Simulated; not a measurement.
# Ni2CB2Ce, BLYP: a self-consistent calculation at fixed positions

Program: an electronic-structure code (development build), plane waves with its own PAW datasets. The cell is a slab in vacuum. It was generated, and needn't be a real material.

## Input

Lengths are in Å, energies in eV and positions fractional. Keys for the starting density, mixing and convergence are left out.

```yaml
crystal:
  lattice:
    - [3.678932, 0.0, 0.0]
    - [-0.071302, -3.801432, 0.0]
    - [0.0, 0.0, 20.53017501]
  atoms:
    - { symbol: Ni, position: [0.414997, 0.931117, 0.46310901] }
    - { symbol: Ni, position: [0.918117, 0.409679, 0.4638255] }
    - { symbol: C, position: [0.388131, 0.379864, 0.58489469] }
    - { symbol: B, position: [0.396615, 0.396693, 0.51410065] }
    - { symbol: B, position: [0.929858, 0.922572, 0.41402472] }
    - { symbol: Ce, position: [0.893364, 0.895977, 0.58597528] }
kpoints:
  mp_grid: { grid: [5, 5, 1], shift: [0.5, 0.0, 0.0] }
magnetization:
  spin_polarized: false
scf:
  occupations: { method: cold, width: 0.018 }
  lower_state_search: "off"
hamiltonian:
  pseudopotentials: { kind: paw }
  xc: blyp
efield:
  axis: 3
  dipole_correction: true
basis:
  ecutwfc: 420
```

## Result

- Free energy: -18855.0888 eV per cell, -3142.5148 eV per atom (its zero depends on the PAW datasets)
- Energy extrapolated to zero smearing: -18855.0888 eV per cell
- Valence electrons: 58
- k-points at the start of the run: 13
- Spin: not polarised

Electrons near each atom are the smooth valence density's integral over a sphere (radii in Å: Ni 1.38, C 1.06, B 1.15, Ce 1.40). The spheres may overlap, only waves up to 11 Å⁻¹ are summed, and the values aren't ionic charges.

| Atom | Electrons |
|---|---|
| Ni 1 | 17.93 |
| Ni 2 | 17.91 |
| C 3 | 3.93 |
| B 4 | 3.41 |
| B 5 | 2.48 |
| Ce 6 | 9.35 |

Long-wave Fourier components of the smooth valence density, as its integral over the cell times exp(-iG·r), in electrons:

| h k l | d, Å | Re | Im |
|---|---|---|---|
| 0 0 1 | 20.530 | -53.7 | -1.40 |
| 0 0 2 | 10.265 | 42.5 | 4.51 |
| 0 0 3 | 6.843 | -27.9 | -9.93 |
| 0 0 4 | 5.133 | 14.1 | 16.8 |
| 0 0 5 | 4.106 | -3.57 | -23.5 |
| 0 1 0 | 3.801 | 3.79 | -0.40 |
| 0 1 1 | 3.738 | -3.80 | 0.88 |
| 0 1 -1 | 3.738 | -2.43 | 0.53 |
| 1 0 0 | 3.678 | 2.69 | 1.17 |
| 1 0 1 | 3.621 | -2.65 | -0.48 |
| 1 0 -1 | 3.621 | -1.60 | -1.18 |
| 0 1 2 | 3.565 | 2.59 | -1.64 |
| 0 1 -2 | 3.565 | 0.20 | -1.31 |
| 1 0 2 | 3.463 | 1.53 | -0.57 |

This state isn't known to be the ground state.
